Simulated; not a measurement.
# Fe2H4Al2, a composed functional: a self-consistent calculation at fixed positions

Program: an electronic-structure code (development build), plane waves with its own PAW datasets. The cell is a known structure type with other elements put in, at an estimated volume. It was generated, and needn't be a real material.

## Input

Lengths are in Å, energies in eV and positions fractional. Keys for the starting density, mixing and convergence are left out.

```yaml
crystal:
  lattice:
    - [1.68427, 2.917241, 0.0]
    - [-1.68427, 2.917241, 0.0]
    - [0.0, 0.0, 9.687348]
  atoms:
    - { symbol: Fe, position: [0.0, 0.0, 0.5] }
    - { symbol: Fe, position: [0.0, 0.0, 0.0] }
    - { symbol: H, position: [0.6667, 0.6666, 0.3795] }
    - { symbol: H, position: [0.3334, 0.3333, 0.8795] }
    - { symbol: H, position: [0.6667, 0.6666, 0.1205] }
    - { symbol: H, position: [0.3333, 0.3333, 0.6205] }
    - { symbol: Al, position: [0.6667, 0.6666, 0.25] }
    - { symbol: Al, position: [0.3334, 0.3333, 0.75] }
kpoints:
  mp_grid: { grid: [6, 6, 2], shift: [0.0, 0.0, 0.5] }
magnetization:
  spin_polarized: false
scf:
  occupations: { method: fermi_dirac, width: 0.0487 }
  lower_state_search: "off"
hamiltonian:
  pseudopotentials: { kind: paw }
  xc: { exchange: r2scan, correlation: pbe }
basis:
  ecutwfc: 500
```

## Result

- Free energy: -10099.7291 eV per cell, -1262.4661 eV per atom (its zero depends on the PAW datasets)
- Energy extrapolated to zero smearing: -10099.6900 eV per cell
- Valence electrons: 42
- k-points at the start of the run: 36
- Spin: not polarised

Electrons near each atom are the smooth valence density's integral over a sphere (radii in Å: Fe 1.40, H 0.66, Al 1.40). The spheres may overlap, only waves up to 11 Å⁻¹ are summed, and the values aren't ionic charges.

| Atom | Electrons |
|---|---|
| Fe 1 | 15.01 |
| Fe 2 | 15.01 |
| H 3 | 0.81 |
| H 4 | 0.81 |
| H 5 | 0.81 |
| H 6 | 0.81 |
| Al 7 | 2.77 |
| Al 8 | 2.77 |

Long-wave Fourier components of the smooth valence density, as its integral over the cell times exp(-iG·r), in electrons:

| h k l | d, Å | Re | Im |
|---|---|---|---|
| 0 0 2 | 4.844 | 24.8 | 0.00 |
| 0 1 0 | 2.917 | 20.8 | 0.00 |
| 1 0 0 | 2.917 | 20.8 | 0.00 |
| 1 1 0 | 2.917 | 20.8 | 0.00 |
| 0 1 1 | 2.793 | 2.21 | 0.00 |
| 0 1 -1 | 2.793 | -2.21 | 0.00 |
| 1 0 1 | 2.793 | 2.21 | 0.00 |
| 1 0 -1 | 2.793 | -2.21 | 0.00 |
| 1 1 1 | 2.793 | -2.21 | 0.00 |
| 1 1 -1 | 2.793 | 2.21 | 0.00 |
| 0 1 2 | 2.499 | 20.4 | 0.00 |
| 0 1 -2 | 2.499 | 20.4 | 0.00 |
| 1 0 2 | 2.499 | 20.4 | 0.00 |
| 1 0 -2 | 2.499 | 20.4 | 0.00 |

This state isn't known to be the ground state.
